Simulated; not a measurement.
# Zn2AgAu, HSE06: a self-consistent calculation at fixed positions

Program: an electronic-structure code (development build), plane waves with its own PAW datasets. The cell is strained, with displaced atoms. It was generated, and needn't be a real material.

## Input

Lengths are in Å, energies in eV and positions fractional. Keys for the starting density, mixing and convergence are left out.

```yaml
crystal:
  lattice:
    - [-0.013643, 3.092412, 3.139292]
    - [3.161206, -0.028732, 3.154381]
    - [3.223515, 3.16981, -0.091042]
  atoms:
    - { symbol: Zn, position: [0.259545, 0.247839, 0.252898] }
    - { symbol: Zn, position: [0.767988, 0.730778, 0.752427] }
    - { symbol: Ag, position: [0.988553, 0.999774, 0.016147] }
    - { symbol: Au, position: [0.484836, 0.509601, 0.496658] }
kpoints:
  mp_grid: { grid: [3, 3, 3], shift: [0, 0, 0] }
magnetization:
  spin_polarized: false
scf:
  occupations: { method: fermi_dirac }
hamiltonian:
  pseudopotentials: { kind: paw }
  xc: hse06
basis:
  ecutwfc: 420
```

## Result

The hybrid ran on the mesh above. Its free energy and density were then corrected to a 5×5×5 mesh, by adding the change that a PBE run showed between the two meshes.

- Free energy: -27384.6993 eV per cell, -6846.1748 eV per atom (its zero depends on the PAW datasets)
- Valence electrons: 62
- k-points at the start of the run: 14
- Spin: not polarised

Electrons near each atom are the smooth valence density's integral over a sphere (radii in Å: Zn 1.40, Ag 1.40, Au 1.40). The spheres may overlap, only waves up to 11 Å⁻¹ are summed, and the values aren't ionic charges.

| Atom | Electrons |
|---|---|
| Zn 1 | 11.29 |
| Zn 2 | 11.28 |
| Ag 3 | 18.15 |
| Au 4 | 17.93 |

Long-wave Fourier components of the smooth valence density, as its integral over the cell times exp(-iG·r), in electrons:

| h k l | d, Å | Re | Im |
|---|---|---|---|
| 0 0 1 | 3.759 | 0.55 | -1.76 |
| 0 1 0 | 3.663 | -0.30 | 0.78 |
| 1 0 0 | 3.638 | 1.20 | -0.31 |
| 1 1 1 | 3.619 | 1.24 | -1.18 |
| 0 1 1 | 3.198 | 8.12 | -2.71 |
| 1 1 0 | 3.190 | 8.08 | 1.75 |
| 1 0 1 | 3.144 | 7.98 | 2.84 |
| 1 0 -1 | 2.286 | 32.4 | 1.35 |
| 0 1 -1 | 2.277 | 32.4 | 1.50 |
| 1 1 2 | 2.259 | 32.1 | -1.35 |
| 1 2 1 | 2.233 | 31.8 | 0.14 |
| 1 -1 0 | 2.226 | 31.4 | -0.17 |
| 2 1 1 | 2.203 | 31.2 | -0.04 |
| 1 1 -1 | 1.955 | 0.91 | 1.31 |

This state isn't known to be the ground state.
